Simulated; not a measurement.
# Sn2Y2Au2, PBE: a self-consistent calculation at fixed positions

Program: an electronic-structure code (development build), plane waves with its own PAW datasets. The cell matches entry 1510305 of the Crystallography Open Database, at 1.010 times its volume per atom.

## Input

Lengths are in Å, energies in eV and positions fractional. Keys for the starting density, mixing and convergence are left out.

```yaml
crystal:
  lattice:
    - [2.325736, 4.028293, 0.0]
    - [-2.325736, 4.028293, 0.0]
    - [0.0, 0.0, 7.398004]
  atoms:
    - { symbol: Sn, position: [0.6667, 0.6666, 0.47249] }
    - { symbol: Sn, position: [0.3334, 0.3333, 0.97249] }
    - { symbol: "Y", position: [0.0, 0.0, 0.2498] }
    - { symbol: "Y", position: [0.0, 0.0, 0.7498] }
    - { symbol: Au, position: [0.6667, 0.6666, 0.07] }
    - { symbol: Au, position: [0.3334, 0.3333, 0.57] }
kpoints:
  mp_grid: { grid: [5, 5, 3], shift: [0.0, 0.0, 0.0] }
magnetization:
  spin_polarized: false
scf:
  occupations: { method: fermi_dirac }
  lower_state_search: "off"
hamiltonian:
  pseudopotentials: { kind: paw }
  xc: pbe
basis:
  ecutwfc: 420
```

## Result

- Free energy: -46049.4310 eV per cell, -7674.9052 eV per atom (its zero depends on the PAW datasets)
- Energy extrapolated to zero smearing: -46049.4129 eV per cell
- Valence electrons: 88
- k-points at the start of the run: 24
- Spin: not polarised

Electrons near each atom are the smooth valence density's integral over a sphere (radii in Å: Sn 1.40, Y 1.40, Au 1.40). The spheres may overlap, only waves up to 11 Å⁻¹ are summed, and the values aren't ionic charges.

| Atom | Electrons |
|---|---|
| Sn 1 | 12.40 |
| Sn 2 | 12.40 |
| Y 3 | 8.87 |
| Y 4 | 8.87 |
| Au 5 | 17.97 |
| Au 6 | 17.97 |

Long-wave Fourier components of the smooth valence density, as its integral over the cell times exp(-iG·r), in electrons:

| h k l | d, Å | Re | Im |
|---|---|---|---|
| 1 1 0 | 4.028 | -10.6 | 0.00 |
| 0 1 0 | 4.028 | -10.6 | -0.01 |
| 1 0 0 | 4.028 | -10.6 | 0.01 |
| 0 0 2 | 3.699 | 22.6 | -14.7 |
| 1 1 1 | 3.538 | -12.6 | -5.01 |
| 1 1 -1 | 3.538 | 12.6 | -5.01 |
| 0 1 1 | 3.538 | 12.6 | 5.01 |
| 0 1 -1 | 3.538 | -12.6 | 5.01 |
| 1 0 1 | 3.538 | 12.6 | 5.01 |
| 1 0 -1 | 3.538 | -12.6 | 5.01 |
| 1 1 2 | 2.725 | -23.0 | 5.60 |
| 1 1 -2 | 2.725 | -23.0 | -5.60 |
| 0 1 2 | 2.725 | -23.0 | 5.59 |
| 0 1 -2 | 2.725 | -23.0 | -5.60 |

This state isn't known to be the ground state.
